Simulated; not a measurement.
# Ni2Cl4, PBE: a self-consistent calculation at fixed positions

Program: an electronic-structure code (development build), plane waves with its own PAW datasets. The cell is a known structure type with other elements put in, at an estimated volume. It was generated, and needn't be a real material.

## Input

Lengths are in Å, energies in eV and positions fractional. Keys for the starting density, mixing and convergence are left out.

```yaml
crystal:
  lattice:
    - [5.824553, 0.0, 0.0]
    - [0.0, 5.824553, 0.0]
    - [0.0, 0.0, 3.861995]
  atoms:
    - { symbol: Ni, position: [0.0, 0.0, 0.0] }
    - { symbol: Ni, position: [0.5, 0.5, 0.5] }
    - { symbol: Cl, position: [0.302, 0.302, 0.0] }
    - { symbol: Cl, position: [0.198, 0.802, 0.5] }
    - { symbol: Cl, position: [0.698, 0.698, 0.0] }
    - { symbol: Cl, position: [0.802, 0.198, 0.5] }
kpoints:
  mp_grid: { grid: [3, 3, 5], shift: [0.0, 0.0, 0.0] }
magnetization:
  spin_polarized: false
scf:
  occupations: { method: methfessel_paxton, width: 0.1901 }
  lower_state_search: "off"
hamiltonian:
  pseudopotentials: { kind: paw }
  xc: pbe
total_charge: 1
basis:
  ecutwfc: 420
```

## Result

- Free energy: -16003.5823 eV per cell, -2667.2637 eV per atom (its zero depends on the PAW datasets)
- Energy extrapolated to zero smearing: -16003.5802 eV per cell
- Valence electrons: 63
- k-points at the start of the run: 9
- Spin: not polarised

Electrons near each atom are the smooth valence density's integral over a sphere (radii in Å: Ni 1.38, Cl 1.28). The spheres may overlap, only waves up to 11 Å⁻¹ are summed, and the values aren't ionic charges.

| Atom | Electrons |
|---|---|
| Ni 1 | 16.94 |
| Ni 2 | 16.94 |
| Cl 3 | 6.03 |
| Cl 4 | 6.03 |
| Cl 5 | 6.03 |
| Cl 6 | 6.03 |

Long-wave Fourier components of the smooth valence density, as its integral over the cell times exp(-iG·r), in electrons:

| h k l | d, Å | Re | Im |
|---|---|---|---|
| 1 1 0 | 4.119 | 31.9 | 0.00 |
| 1 -1 0 | 4.119 | 31.9 | 0.00 |
| 0 1 1 | 3.219 | 22.8 | 0.00 |
| 0 1 -1 | 3.219 | 22.8 | 0.00 |
| 1 0 1 | 3.219 | 22.8 | 0.00 |
| 1 0 -1 | 3.219 | 22.8 | 0.00 |
| 0 2 0 | 2.912 | 16.3 | 0.00 |
| 2 0 0 | 2.912 | 16.3 | 0.00 |
| 1 1 1 | 2.817 | -11.2 | 0.00 |
| 1 1 -1 | 2.817 | -11.2 | 0.00 |
| 1 -1 1 | 2.817 | 11.2 | 0.00 |
| 1 -1 -1 | 2.817 | 11.2 | 0.00 |
| 1 2 0 | 2.605 | 6.28 | 0.00 |
| 1 -2 0 | 2.605 | -6.28 | 0.00 |

This state isn't known to be the ground state.
